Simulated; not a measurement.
# SnSrHo2S4, r2SCAN: a self-consistent calculation at fixed positions

Program: an electronic-structure code (development build), plane waves with its own PAW datasets. The cell is a known structure type with other elements put in, at an estimated volume. It was generated, and needn't be a real material.

## Input

Lengths are in Å, energies in eV and positions fractional. Keys for the starting density, mixing and convergence are left out.

```yaml
crystal:
  lattice:
    - [-3.536022, 3.536022, 4.204569]
    - [3.536022, -3.536022, 4.204569]
    - [3.536022, 3.536022, -4.204569]
  atoms:
    - { symbol: Sn, position: [0.0, 0.0, 0.0] }
    - { symbol: Sr, position: [0.5, 0.5, 0.0] }
    - { symbol: Ho, position: [0.25, 0.75, 0.5] }
    - { symbol: Ho, position: [0.75, 0.25, 0.5] }
    - { symbol: S, position: [0.03526, 0.03526, 0.4132] }
    - { symbol: S, position: [0.96474, 0.37794, 0.0] }
    - { symbol: S, position: [0.62206, 0.62206, 0.5868] }
    - { symbol: S, position: [0.37794, 0.96474, 0.0] }
kpoints:
  mp_grid: { grid: [4, 4, 4], shift: [0.0, 0.0, 0.0] }
magnetization:
  spin_polarized: false
scf:
  occupations: { method: fermi_dirac, width: 0.0101 }
  lower_state_search: standard
hamiltonian:
  pseudopotentials: { kind: paw }
  xc: r2scan
basis:
  ecutwfc: 500
```

## Result

- Free energy: -35883.5539 eV per cell, -4485.4442 eV per atom (its zero depends on the PAW datasets)
- Energy extrapolated to zero smearing: -35883.5407 eV per cell
- Valence electrons: 90
- k-points at the start of the run: 36 (the crystal's symmetry wasn't imposed)
- Spin: not polarised

Electrons near each atom are the smooth valence density's integral over a sphere (radii in Å: Sn 1.40, Sr 1.40, Ho 1.40, S 1.32). The spheres may overlap, only waves up to 11 Å⁻¹ are summed, and the values aren't ionic charges.

| Atom | Electrons |
|---|---|
| Sn 1 | 12.32 |
| Sr 2 | 7.92 |
| Ho 3 | 19.06 |
| Ho 4 | 19.06 |
| S 5 | 5.47 |
| S 6 | 5.47 |
| S 7 | 5.47 |
| S 8 | 5.47 |

Long-wave Fourier components of the smooth valence density, as its integral over the cell times exp(-iG·r), in electrons:

| h k l | d, Å | Re | Im |
|---|---|---|---|
| 0 1 0 | 5.412 | 6.53 | 0.00 |
| 0 1 -1 | 5.412 | 6.53 | 0.00 |
| 1 0 0 | 5.412 | 6.53 | 0.00 |
| 1 0 -1 | 5.412 | 6.53 | 0.00 |
| 1 -1 0 | 5.001 | -15.3 | 0.00 |
| 0 0 1 | 5.001 | -15.3 | 0.00 |
| 1 1 -1 | 4.205 | -25.2 | 0.00 |
| 1 -1 1 | 3.536 | 32.9 | 0.00 |
| 1 -1 -1 | 3.536 | 32.9 | 0.00 |
| 1 1 -2 | 3.218 | 41.6 | -9.37 |
| 2 0 -1 | 3.218 | 41.6 | 9.38 |
| 0 2 -1 | 3.218 | 41.6 | 9.37 |
| 1 1 0 | 3.218 | 41.6 | -9.38 |
| 0 1 1 | 2.960 | 2.37 | -4.60 |

This state isn't known to be the ground state.
